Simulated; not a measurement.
# SnMg2, r2SCAN: a self-consistent calculation at fixed positions

Program: an electronic-structure code (development build), plane waves with its own PAW datasets. The cell matches entry 1537878 of the Crystallography Open Database, at 1.004 times its volume per atom.

## Input

Lengths are in Å, energies in eV and positions fractional. Keys for the starting density, mixing and convergence are left out.

```yaml
crystal:
  lattice:
    - [0.0, 3.38456378, 3.38456378]
    - [3.38456378, 0.0, 3.38456378]
    - [3.38456378, 3.38456378, 0.0]
  atoms:
    - { symbol: Sn, position: [0.0, 0.0, 0.0] }
    - { symbol: Mg, position: [0.25, 0.25, 0.25] }
    - { symbol: Mg, position: [0.75, 0.75, 0.75] }
kpoints:
  mp_grid: { grid: [5, 5, 5], shift: [0.0, 0.0, 0.0] }
magnetization:
  spin_polarized: false
scf:
  occupations: { method: fermi_dirac, width: 0.0144 }
  lower_state_search: "off"
hamiltonian:
  pseudopotentials: { kind: paw }
  xc: r2scan
basis:
  ecutwfc: 500
```

## Result

- Free energy: -9892.1791 eV per cell, -3297.3930 eV per atom (its zero depends on the PAW datasets)
- Energy extrapolated to zero smearing: -9892.1791 eV per cell
- Valence electrons: 34
- k-points at the start of the run: 10
- Spin: not polarised

Electrons near each atom are the smooth valence density's integral over a sphere (radii in Å: Sn 1.40, Mg 1.40). The spheres may overlap, only waves up to 11 Å⁻¹ are summed, and the values aren't ionic charges.

| Atom | Electrons |
|---|---|
| Sn 1 | 12.45 |
| Mg 2 | 8.83 |
| Mg 3 | 8.83 |

Long-wave Fourier components of the smooth valence density, as its integral over the cell times exp(-iG·r), in electrons:

| h k l | d, Å | Re | Im |
|---|---|---|---|
| 0 0 1 | 3.908 | 10.0 | 0.00 |
| 0 1 0 | 3.908 | 10.0 | 0.00 |
| 1 0 0 | 3.908 | 10.0 | 0.00 |
| 1 1 1 | 3.908 | 10.0 | 0.00 |
| 0 1 1 | 3.385 | -5.75 | 0.00 |
| 1 0 1 | 3.385 | -5.75 | 0.00 |
| 1 1 0 | 3.385 | -5.75 | 0.00 |
| 0 1 -1 | 2.393 | 19.1 | 0.00 |
| 1 0 -1 | 2.393 | 19.1 | 0.00 |
| 1 1 2 | 2.393 | 19.1 | 0.00 |
| 1 2 1 | 2.393 | 19.1 | 0.00 |
| 1 -1 0 | 2.393 | 19.1 | 0.00 |
| 2 1 1 | 2.393 | 19.1 | 0.00 |
| 0 1 2 | 2.041 | 5.22 | 0.00 |

This state isn't known to be the ground state.
